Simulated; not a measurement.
# Gd2PtSi4Re6, PBE: a self-consistent calculation at fixed positions

Program: an electronic-structure code (development build), plane waves with its own PAW datasets. The cell is a slab in vacuum. It was generated, and needn't be a real material.

## Input

Lengths are in Å, energies in eV and positions fractional. Keys for the starting density, mixing and convergence are left out.

```yaml
crystal:
  lattice:
    - [17.274083, 0.0, 0.0]
    - [1.089086, -7.057592, 0.0]
    - [0.0, 0.0, 11.248101]
  atoms:
    - { symbol: Gd, position: [0.306075, 0.320225, 0.084324] }
    - { symbol: Gd, position: [0.693978, 0.211127, 0.096648] }
    - { symbol: Pt, position: [0.997215, 0.737773, 0.078285] }
    - { symbol: Si, position: [0.409052, 0.603913, 0.106611] }
    - { symbol: Si, position: [0.588139, 0.886474, 0.101774] }
    - { symbol: Si, position: [0.201454, 0.015826, 0.106493] }
    - { symbol: Si, position: [0.804887, 0.473714, 0.099761] }
    - { symbol: Re, position: [0.448687, 0.921766, 0.09215] }
    - { symbol: Re, position: [0.55689, 0.564804, 0.07323] }
    - { symbol: Re, position: [0.042487, 0.081326, 0.078813] }
    - { symbol: Re, position: [0.949666, 0.466049, 0.095959] }
    - { symbol: Re, position: [0.148194, 0.717022, 0.099709] }
    - { symbol: Re, position: [0.854208, 0.796395, 0.093212] }
kpoints:
  mp_grid: { grid: [1, 3, 1], shift: [0.0, 0.0, 0.0] }
magnetization:
  spin_polarized: false
scf:
  occupations: { method: fermi_dirac }
  lower_state_search: "off"
hamiltonian:
  pseudopotentials: { kind: paw }
  xc: pbe
basis:
  ecutwfc: 420
```

## Result

- Free energy: -98889.1702 eV per cell, -7606.8592 eV per atom (its zero depends on the PAW datasets)
- Energy extrapolated to zero smearing: -98887.7507 eV per cell
- Valence electrons: 160
- k-points at the start of the run: 2
- Spin: not polarised

Electrons near each atom are the smooth valence density's integral over a sphere (radii in Å: Gd 1.40, Pt 1.40, Si 1.40, Re 1.40). The spheres may overlap, only waves up to 11 Å⁻¹ are summed, and the values aren't ionic charges.

| Atom | Electrons |
|---|---|
| Gd 1 | 15.76 |
| Gd 2 | 15.77 |
| Pt 3 | 17.32 |
| Si 4 | 3.19 |
| Si 5 | 3.28 |
| Si 6 | 3.07 |
| Si 7 | 3.14 |
| Re 8 | 13.35 |
| Re 9 | 13.30 |
| Re 10 | 13.13 |
| Re 11 | 13.62 |
| Re 12 | 13.28 |
| Re 13 | 13.36 |

Long-wave Fourier components of the smooth valence density, as its integral over the cell times exp(-iG·r), in electrons:

| h k l | d, Å | Re | Im |
|---|---|---|---|
| 1 0 0 | 17.072 | 19.8 | 1.25 |
| 0 0 1 | 11.248 | 128 | -80.7 |
| 1 0 1 | 9.393 | 17.1 | -9.11 |
| 1 0 -1 | 9.393 | 15.2 | 10.8 |
| 2 0 0 | 8.536 | 26.7 | 1.35 |
| 0 1 0 | 7.058 | -5.08 | 18.4 |
| 1 1 0 | 6.905 | 0.11 | 14.7 |
| 2 0 1 | 6.800 | 24.0 | -10.1 |
| 2 0 -1 | 6.800 | 21.8 | 11.9 |
| 1 -1 0 | 6.197 | -0.87 | -21.2 |
| 0 1 1 | 5.978 | 4.60 | 16.6 |
| 0 1 -1 | 5.978 | -13.4 | 12.4 |
| 2 1 0 | 5.899 | -2.39 | 26.7 |
| 1 1 1 | 5.884 | 8.42 | 12.8 |

This state isn't known to be the ground state.
